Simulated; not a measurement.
# Pr2Fe2O2As2Gd3In3, PBE: a self-consistent calculation at fixed positions

Program: an electronic-structure code (development build), plane waves with its own PAW datasets. The cell is a stack of two films. It was generated, and needn't be a real material.

## Input

Lengths are in Å, energies in eV and positions fractional. Keys for the starting density, mixing and convergence are left out.

```yaml
crystal:
  lattice:
    - [3.889732, -0.046751, 0.109396]
    - [-0.046751, 4.007134, 0.082212]
    - [0.576603, 0.433323, 20.379214]
  atoms:
    - { symbol: Pr, position: [0.62266, 0.404511, 0.030605] }
    - { symbol: Pr, position: [0.160236, 0.92861, 0.342984] }
    - { symbol: Fe, position: [0.141438, 0.429273, 0.194081] }
    - { symbol: Fe, position: [0.632588, 0.932925, 0.190237] }
    - { symbol: O, position: [0.137785, 0.435954, 0.402049] }
    - { symbol: O, position: [0.647241, 0.928336, 0.406033] }
    - { symbol: As, position: [0.654678, 0.427452, 0.255932] }
    - { symbol: As, position: [0.140048, 0.918441, 0.116235] }
    - { symbol: Gd, position: [0.726198, 0.247873, 0.488873] }
    - { symbol: Gd, position: [0.770147, 0.253248, 0.666328] }
    - { symbol: Gd, position: [0.721629, 0.225053, 0.844721] }
    - { symbol: In, position: [0.268191, 0.738111, 0.572665] }
    - { symbol: In, position: [0.246447, 0.763816, 0.760496] }
    - { symbol: In, position: [0.215886, 0.722858, 0.93282] }
kpoints:
  mp_grid: { grid: [5, 5, 1], shift: [0.5, 0.0, 0.5] }
magnetization:
  spin_polarized: false
scf:
  occupations: { method: fermi_dirac }
  lower_state_search: "off"
hamiltonian:
  pseudopotentials: { kind: paw }
  xc: pbe
basis:
  ecutwfc: 420
```

## Result

- Free energy: -78454.4034 eV per cell, -5603.8860 eV per atom (its zero depends on the PAW datasets)
- Energy extrapolated to zero smearing: -78452.6660 eV per cell
- Valence electrons: 193
- k-points at the start of the run: 13
- Spin: not polarised

Electrons near each atom are the smooth valence density's integral over a sphere (radii in Å: Pr 1.40, Fe 1.40, O 0.95, As 1.40, Gd 1.40, In 1.40). The spheres may overlap, only waves up to 11 Å⁻¹ are summed, and the values aren't ionic charges.

| Atom | Electrons |
|---|---|
| Pr 1 | 10.41 |
| Pr 2 | 10.43 |
| Fe 3 | 15.82 |
| Fe 4 | 15.74 |
| O 5 | 5.59 |
| O 6 | 5.63 |
| As 7 | 14.41 |
| As 8 | 14.17 |
| Gd 9 | 15.87 |
| Gd 10 | 15.81 |
| Gd 11 | 15.84 |
| In 12 | 11.52 |
| In 13 | 11.51 |
| In 14 | 11.57 |

Long-wave Fourier components of the smooth valence density, as its integral over the cell times exp(-iG·r), in electrons:

| h k l | d, Å | Re | Im |
|---|---|---|---|
| 0 0 1 | 20.341 | 1.80 | -21.7 |
| 0 0 2 | 10.171 | -19.8 | -11.8 |
| 0 0 3 | 6.780 | -26.8 | 8.44 |
| 0 0 4 | 5.085 | -2.18 | 21.4 |
| 0 0 5 | 4.068 | 14.2 | -3.75 |
| 0 1 0 | 4.003 | 0.67 | -11.0 |
| 0 1 1 | 3.960 | 2.51 | 11.5 |
| 0 1 -1 | 3.897 | -5.17 | 10.3 |
| 1 0 0 | 3.884 | -2.31 | 9.36 |
| 1 0 1 | 3.856 | -4.28 | -11.2 |
| 0 1 2 | 3.781 | 3.87 | 0.54 |
| 1 0 -1 | 3.776 | 4.82 | -10.6 |
| 1 0 2 | 3.700 | -4.08 | -5.94 |
| 0 1 -2 | 3.672 | -1.92 | 3.71 |

This state isn't known to be the ground state.
